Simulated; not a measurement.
# InMnPd2, PBEsol with spin-orbit coupling: a self-consistent calculation at fixed positions

Program: an electronic-structure code (development build), plane waves with its own PAW datasets. The cell is a known structure type with other elements put in, at an estimated volume. It was generated, and needn't be a real material.

## Input

Lengths are in Å, energies in eV and positions fractional. Keys for the starting density, mixing and convergence are left out.

```yaml
crystal:
  lattice:
    - [0.0, 3.18107, 3.18107]
    - [3.18107, 0.0, 3.18107]
    - [3.18107, 3.18107, 0.0]
  atoms:
    - { symbol: In, position: [0.5, 0.5, 0.5] }
    - { symbol: Mn, position: [0.0, 0.0, 0.0], spin: 4.5, spin_axis: [0.70711, 0.70711, 0.0] }
    - { symbol: Pd, position: [0.25, 0.25, 0.25], spin: 1, spin_axis: [0.70711, 0.70711, 0.0] }
    - { symbol: Pd, position: [0.75, 0.75, 0.75], spin: 1, spin_axis: [0.70711, 0.70711, 0.0] }
kpoints:
  mp_grid: { grid: [5, 5, 5], shift: [0.0, 0.0, 0.0] }
magnetization:
  noncollinear: true
  spin_orbit: true
scf:
  occupations: { method: fermi_dirac }
hamiltonian:
  pseudopotentials: { kind: paw_fr }
  xc: pbesol
basis:
  ecutwfc: 420
```

## Result

- Free energy: -23214.9379 eV per cell, -5803.7345 eV per atom (its zero depends on the PAW datasets)
- Energy extrapolated to zero smearing: -23214.8927 eV per cell
- Valence electrons: 64
- k-points at the start of the run: 27
- Spin: spinor wavefunctions
- Total spin moment of the cell: about (3.1, 3.1, 0.0) μB

Electrons near each atom are the smooth valence density's integral over a sphere (radii in Å: In 1.40, Mn 1.40, Pd 1.40). The spheres may overlap, only waves up to 11 Å⁻¹ are summed, and the values aren't ionic charges. The spin moments are the program's own, under a smooth weight round each atom that overlaps its neighbours', so an atom can show some of a neighbour's spin and they needn't add up to the total.

| Atom | Electrons | Spin moment (x, y, z), μB |
|---|---|---|
| In 1 | 11.68 | -0.01, -0.01, 0.00 |
| Mn 2 | 14.16 | 2.61, 2.61, 0.00 |
| Pd 3 | 17.36 | 0.11, 0.11, 0.00 |
| Pd 4 | 17.36 | 0.11, 0.11, 0.00 |

Long-wave Fourier components of the smooth valence density, as its integral over the cell times exp(-iG·r), in electrons:

| h k l | d, Å | Re | Im |
|---|---|---|---|
| 0 0 1 | 3.673 | 2.68 | 0.00 |
| 0 1 0 | 3.673 | 2.68 | 0.00 |
| 1 0 0 | 3.673 | 2.68 | 0.00 |
| 1 1 1 | 3.673 | 2.68 | 0.00 |
| 0 1 1 | 3.181 | -5.73 | 0.00 |
| 1 0 1 | 3.181 | -5.73 | 0.00 |
| 1 1 0 | 3.181 | -5.73 | 0.00 |
| 0 1 -1 | 2.249 | 31.2 | 0.00 |
| 1 0 -1 | 2.249 | 31.2 | 0.00 |
| 1 1 2 | 2.249 | 31.2 | 0.00 |
| 1 2 1 | 2.249 | 31.2 | 0.00 |
| 1 -1 0 | 2.249 | 31.2 | 0.00 |
| 2 1 1 | 2.249 | 31.2 | 0.00 |
| 0 1 2 | 1.918 | 2.75 | 0.00 |

This state isn't known to be the ground state.
